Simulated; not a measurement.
# Sn4Cd4Ba2, a composed functional: a self-consistent calculation at fixed positions

Program: an electronic-structure code (development build), plane waves with its own PAW datasets. The cell is a known structure type with other elements put in, then strained and with its atoms displaced. It was generated, and needn't be a real material.

## Input

Lengths are in Å, energies in eV and positions fractional. Keys for the starting density, mixing and convergence are left out.

```yaml
crystal:
  lattice:
    - [5.048487, 0.12324, 0.068199]
    - [0.12324, 5.014982, -0.042029]
    - [0.164753, -0.101532, 11.722493]
  atoms:
    - { symbol: Sn, position: [0.984179, 0.55748, 0.874335] }
    - { symbol: Sn, position: [0.507357, 0.021508, 0.108245] }
    - { symbol: Cd, position: [0.983897, 0.529605, 0.612128] }
    - { symbol: Cd, position: [0.568235, 0.994274, 0.380019] }
    - { symbol: Ba, position: [0.054512, 0.468973, 0.240964] }
    - { symbol: Ba, position: [0.561768, 0.014827, 0.772374] }
    - { symbol: Sn, position: [0.031352, 0.009066, 0.492205] }
    - { symbol: Sn, position: [0.465905, 0.48713, 0.49682] }
    - { symbol: Cd, position: [0.984782, 0.071397, 0.002836] }
    - { symbol: Cd, position: [0.523622, 0.520569, 0.016612] }
kpoints:
  mp_grid: { grid: [4, 4, 2], shift: [0.5, 0.0, 0.5] }
magnetization:
  spin_polarized: false
scf:
  occupations: { method: fermi_dirac }
  lower_state_search: "off"
hamiltonian:
  pseudopotentials: { kind: paw }
  xc:
    exchange: { pbe: { weight: 1.0, kappa: 0.997, mu: 0.1927 } }
    correlation: pbesol
basis:
  ecutwfc: 420
```

## Result

- Free energy: -68907.7360 eV per cell, -6890.7736 eV per atom (its zero depends on the PAW datasets)
- Energy extrapolated to zero smearing: -68907.6857 eV per cell
- Valence electrons: 156
- k-points at the start of the run: 16
- Spin: not polarised

Electrons near each atom are the smooth valence density's integral over a sphere (radii in Å: Sn 1.40, Cd 1.40, Ba 1.40). The spheres may overlap, only waves up to 11 Å⁻¹ are summed, and the values aren't ionic charges.

| Atom | Electrons |
|---|---|
| Sn 1 | 12.29 |
| Sn 2 | 12.38 |
| Cd 3 | 18.82 |
| Cd 4 | 18.82 |
| Ba 5 | 7.36 |
| Ba 6 | 7.35 |
| Sn 7 | 12.28 |
| Sn 8 | 12.28 |
| Cd 9 | 18.84 |
| Cd 10 | 18.86 |

Long-wave Fourier components of the smooth valence density, as its integral over the cell times exp(-iG·r), in electrons:

| h k l | d, Å | Re | Im |
|---|---|---|---|
| 0 0 1 | 11.718 | 4.65 | -2.99 |
| 0 0 2 | 5.859 | 51.2 | -1.01 |
| 1 0 0 | 5.042 | 1.66 | 10.3 |
| 0 1 0 | 5.010 | -0.54 | -2.35 |
| 1 0 1 | 4.680 | -3.72 | 29.2 |
| 0 1 -1 | 4.637 | 6.48 | 18.2 |
| 1 0 -1 | 4.585 | -1.75 | -22.2 |
| 0 1 1 | 4.577 | -5.17 | -28.1 |
| 0 0 3 | 3.906 | 14.2 | -7.87 |
| 1 0 2 | 3.876 | -5.71 | -8.16 |
| 0 1 -2 | 3.842 | 1.89 | -21.4 |
| 0 1 2 | 3.774 | -2.60 | 12.3 |
| 1 0 -2 | 3.770 | 4.95 | 8.75 |
| 1 1 0 | 3.645 | -9.10 | 5.06 |

This state isn't known to be the ground state.
